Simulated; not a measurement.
# Se8Li8, a composed functional: a self-consistent calculation at fixed positions

Program: an electronic-structure code (development build), plane waves with its own PAW datasets. The cell is a slab in vacuum. It was generated, and needn't be a real material.

## Input

Lengths are in Å, energies in eV and positions fractional. Keys for the starting density, mixing and convergence are left out.

```yaml
crystal:
  lattice:
    - [3.58184, 0.0, 0.0]
    - [1.811506, 3.116403, 0.0]
    - [0.0, 0.0, 30.781189]
  atoms:
    - { symbol: Se, position: [0.250728, 0.256893, 0.068666] }
    - { symbol: Se, position: [0.605133, 0.560146, 0.168452] }
    - { symbol: Se, position: [0.953447, 0.941026, 0.261041] }
    - { symbol: Se, position: [0.272055, 0.231342, 0.35582] }
    - { symbol: Se, position: [0.635841, 0.581238, 0.454252] }
    - { symbol: Se, position: [0.951181, 0.92746, 0.547606] }
    - { symbol: Se, position: [0.301905, 0.26701, 0.64076] }
    - { symbol: Se, position: [0.63785, 0.620219, 0.738244] }
    - { symbol: Li, position: [0.574909, 0.56336, 0.024143] }
    - { symbol: Li, position: [0.902667, 0.917089, 0.123168] }
    - { symbol: Li, position: [0.246467, 0.2497, 0.211142] }
    - { symbol: Li, position: [0.600329, 0.584883, 0.312095] }
    - { symbol: Li, position: [0.95337, 0.940518, 0.405134] }
    - { symbol: Li, position: [0.257899, 0.29233, 0.49888] }
    - { symbol: Li, position: [0.588895, 0.609278, 0.596567] }
    - { symbol: Li, position: [0.969048, 0.964576, 0.688498] }
kpoints:
  mp_grid: { grid: [6, 6, 1], shift: [0.5, 0.0, 0.0] }
magnetization:
  spin_polarized: false
scf:
  occupations: { method: fermi_dirac }
  lower_state_search: "off"
hamiltonian:
  pseudopotentials: { kind: paw }
  xc: { exchange: r2scan, correlation: pbe }
basis:
  ecutwfc: 500
```

## Result

- Free energy: -45471.6274 eV per cell, -2841.9767 eV per atom (its zero depends on the PAW datasets)
- Energy extrapolated to zero smearing: -45471.4311 eV per cell
- Valence electrons: 152
- k-points at the start of the run: 18
- Spin: not polarised

Electrons near each atom are the smooth valence density's integral over a sphere (radii in Å: Se 1.40, Li 1.40). The spheres may overlap, only waves up to 11 Å⁻¹ are summed, and the values aren't ionic charges.

| Atom | Electrons |
|---|---|
| Se 1 | 15.01 |
| Se 2 | 15.03 |
| Se 3 | 14.88 |
| Se 4 | 14.97 |
| Se 5 | 14.97 |
| Se 6 | 14.90 |
| Se 7 | 14.96 |
| Se 8 | 14.69 |
| Li 9 | 2.75 |
| Li 10 | 2.95 |
| Li 11 | 3.15 |
| Li 12 | 3.08 |
| Li 13 | 2.99 |
| Li 14 | 3.12 |
| Li 15 | 3.12 |
| Li 16 | 3.02 |

Long-wave Fourier components of the smooth valence density, as its integral over the cell times exp(-iG·r), in electrons:

| h k l | d, Å | Re | Im |
|---|---|---|---|
| 0 0 1 | 30.781 | -34.8 | -26.0 |
| 0 0 2 | 15.391 | -8.69 | -31.2 |
| 0 0 3 | 10.260 | 5.65 | -14.5 |
| 0 0 4 | 7.695 | 3.73 | -2.16 |
| 0 0 5 | 6.156 | -6.38 | -0.95 |
| 0 0 6 | 5.130 | -8.93 | -9.08 |
| 0 0 7 | 4.397 | -6.97 | -16.7 |
| 0 0 8 | 3.848 | 0.36 | -3.72 |
| 0 0 9 | 3.420 | -8.93 | 5.88 |
| 0 1 0 | 3.116 | -8.29 | -6.08 |
| 1 1 0 | 3.114 | -5.36 | -12.5 |
| 0 1 1 | 3.101 | -11.8 | -9.25 |
| 0 1 -1 | 3.101 | -0.65 | 0.47 |
| 1 1 1 | 3.099 | -2.93 | -9.08 |

This state isn't known to be the ground state.
